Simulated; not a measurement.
# Bi2Cd2Cl2S4, r2SCAN: a self-consistent calculation at fixed positions

Program: an electronic-structure code (development build), plane waves with its own PAW datasets. The cell is a known structure type with other elements put in, then strained and with its atoms displaced. It was generated, and needn't be a real material.

## Input

Lengths are in Å, energies in eV and positions fractional. Keys for the starting density, mixing and convergence are left out.

```yaml
crystal:
  lattice:
    - [0.029505, 3.88943, 0.082381]
    - [6.615292, -1.896646, -0.024682]
    - [0.127342, -0.199187, -9.781222]
  atoms:
    - { symbol: Bi, position: [0.272971, 0.57533, 0.319919] }
    - { symbol: Bi, position: [0.703119, 0.421198, 0.694155] }
    - { symbol: Cd, position: [0.985061, 0.006192, 0.508348] }
    - { symbol: Cd, position: [0.00228, 0.009282, 0.999268] }
    - { symbol: Cl, position: [0.366885, 0.733198, 0.927387] }
    - { symbol: Cl, position: [0.62372, 0.274994, 0.075203] }
    - { symbol: S, position: [0.935123, 0.838962, 0.25751] }
    - { symbol: S, position: [0.095288, 0.169275, 0.7424] }
    - { symbol: S, position: [0.34632, 0.705874, 0.556196] }
    - { symbol: S, position: [0.660197, 0.271659, 0.440577] }
kpoints:
  mp_grid: { grid: [5, 3, 2], shift: [0.5, 0.0, 0.5] }
magnetization:
  spin_polarized: false
scf:
  occupations: { method: fermi_dirac }
  lower_state_search: "off"
hamiltonian:
  pseudopotentials: { kind: paw }
  xc: r2scan
basis:
  ecutwfc: 500
```

## Result

- Free energy: -47156.3131 eV per cell, -4715.6313 eV per atom (its zero depends on the PAW datasets)
- Energy extrapolated to zero smearing: -47156.3131 eV per cell
- Valence electrons: 108
- k-points at the start of the run: 15
- Spin: not polarised

Electrons near each atom are the smooth valence density's integral over a sphere (radii in Å: Bi 1.40, Cd 1.40, Cl 1.28, S 1.32). The spheres may overlap, only waves up to 11 Å⁻¹ are summed, and the values aren't ionic charges.

| Atom | Electrons |
|---|---|
| Bi 1 | 12.71 |
| Bi 2 | 12.66 |
| Cd 3 | 18.65 |
| Cd 4 | 18.47 |
| Cl 5 | 6.17 |
| Cl 6 | 6.18 |
| S 7 | 5.32 |
| S 8 | 5.40 |
| S 9 | 5.36 |
| S 10 | 5.31 |

Long-wave Fourier components of the smooth valence density, as the integral over the cell of the density times exp(-iG·r), in electrons:

| h k l | d, Å | Re | Im |
|---|---|---|---|
| 0 0 1 | 9.775 | -9.74 | 1.31 |
| 0 1 0 | 6.629 | 15.1 | -2.21 |
| 0 1 1 | 5.515 | 18.2 | -0.03 |
| 0 1 -1 | 5.459 | -1.64 | -0.95 |
| 0 0 2 | 4.888 | 22.2 | -0.18 |
| 0 1 2 | 3.955 | 27.6 | -2.64 |
| 0 1 -2 | 3.913 | 47.1 | 1.50 |
| 1 0 0 | 3.745 | 22.1 | 0.16 |
| 1 -1 0 | 3.714 | 20.6 | 2.08 |
| 1 0 -1 | 3.541 | 7.78 | -0.35 |
| 1 -1 -1 | 3.523 | -6.70 | -4.63 |
| 1 0 1 | 3.455 | -9.03 | -1.56 |
| 1 -1 1 | 3.424 | 9.06 | -0.47 |
| 0 2 0 | 3.315 | 21.8 | -2.81 |

This state isn't known to be the ground state.
